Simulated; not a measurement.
# Co4As2, PBE: a self-consistent calculation at fixed positions

Program: an electronic-structure code (development build), plane waves with its own PAW datasets. The cell is a known structure type with other elements put in, at an estimated volume. It was generated, and needn't be a real material.

## Input

Lengths are in Å, energies in eV and positions fractional. Keys for the starting density, mixing and convergence are left out.

```yaml
crystal:
  lattice:
    - [3.333303, 0.0, 0.0]
    - [0.0, 5.116342, 0.0]
    - [0.0, 0.0, 5.029123]
  atoms:
    - { symbol: Co, position: [0.0, 0.347, 0.258] }
    - { symbol: Co, position: [0.5, 0.153, 0.758] }
    - { symbol: Co, position: [0.0, 0.653, 0.742] }
    - { symbol: Co, position: [0.5, 0.847, 0.242] }
    - { symbol: As, position: [0.0, 0.0, 0.0] }
    - { symbol: As, position: [0.5, 0.5, 0.5] }
kpoints:
  mp_grid: { grid: [5, 4, 4], shift: [0.5, 0.5, 0.0] }
magnetization:
  spin_polarized: false
scf:
  occupations: { method: fermi_dirac, width: 0.0225 }
  lower_state_search: "off"
hamiltonian:
  pseudopotentials: { kind: paw }
  xc: pbe
basis:
  ecutwfc: 420
```

## Result

- Free energy: -30214.1723 eV per cell, -5035.6954 eV per atom (its zero depends on the PAW datasets)
- Energy extrapolated to zero smearing: -30214.1672 eV per cell
- Valence electrons: 98
- k-points at the start of the run: 18
- Spin: not polarised

Electrons near each atom are the smooth valence density's integral over a sphere (radii in Å: Co 1.39, As 1.40). The spheres may overlap, only waves up to 11 Å⁻¹ are summed, and the values aren't ionic charges.

| Atom | Electrons |
|---|---|
| Co 1 | 16.96 |
| Co 2 | 16.96 |
| Co 3 | 16.96 |
| Co 4 | 16.96 |
| As 5 | 15.09 |
| As 6 | 15.09 |

Long-wave Fourier components of the smooth valence density, as its integral over the cell times exp(-iG·r), in electrons:

| h k l | d, Å | Re | Im |
|---|---|---|---|
| 0 1 1 | 3.587 | 23.8 | 0.00 |
| 0 1 -1 | 3.587 | 23.8 | 0.00 |
| 1 1 0 | 2.793 | -8.60 | 0.00 |
| 1 -1 0 | 2.793 | -8.60 | 0.00 |
| 1 0 1 | 2.778 | 16.5 | 0.00 |
| 1 0 -1 | 2.778 | 16.5 | 0.00 |
| 0 2 0 | 2.558 | 2.05 | 0.00 |
| 0 0 2 | 2.515 | -27.6 | 0.00 |
| 1 1 1 | 2.442 | -36.6 | 0.00 |
| 1 1 -1 | 2.442 | 36.6 | 0.00 |
| 1 -1 1 | 2.442 | 36.6 | 0.00 |
| 1 -1 -1 | 2.442 | -36.6 | 0.00 |
| 0 2 1 | 2.280 | 39.9 | 0.00 |
| 0 2 -1 | 2.280 | -39.9 | 0.00 |

This state isn't known to be the ground state.
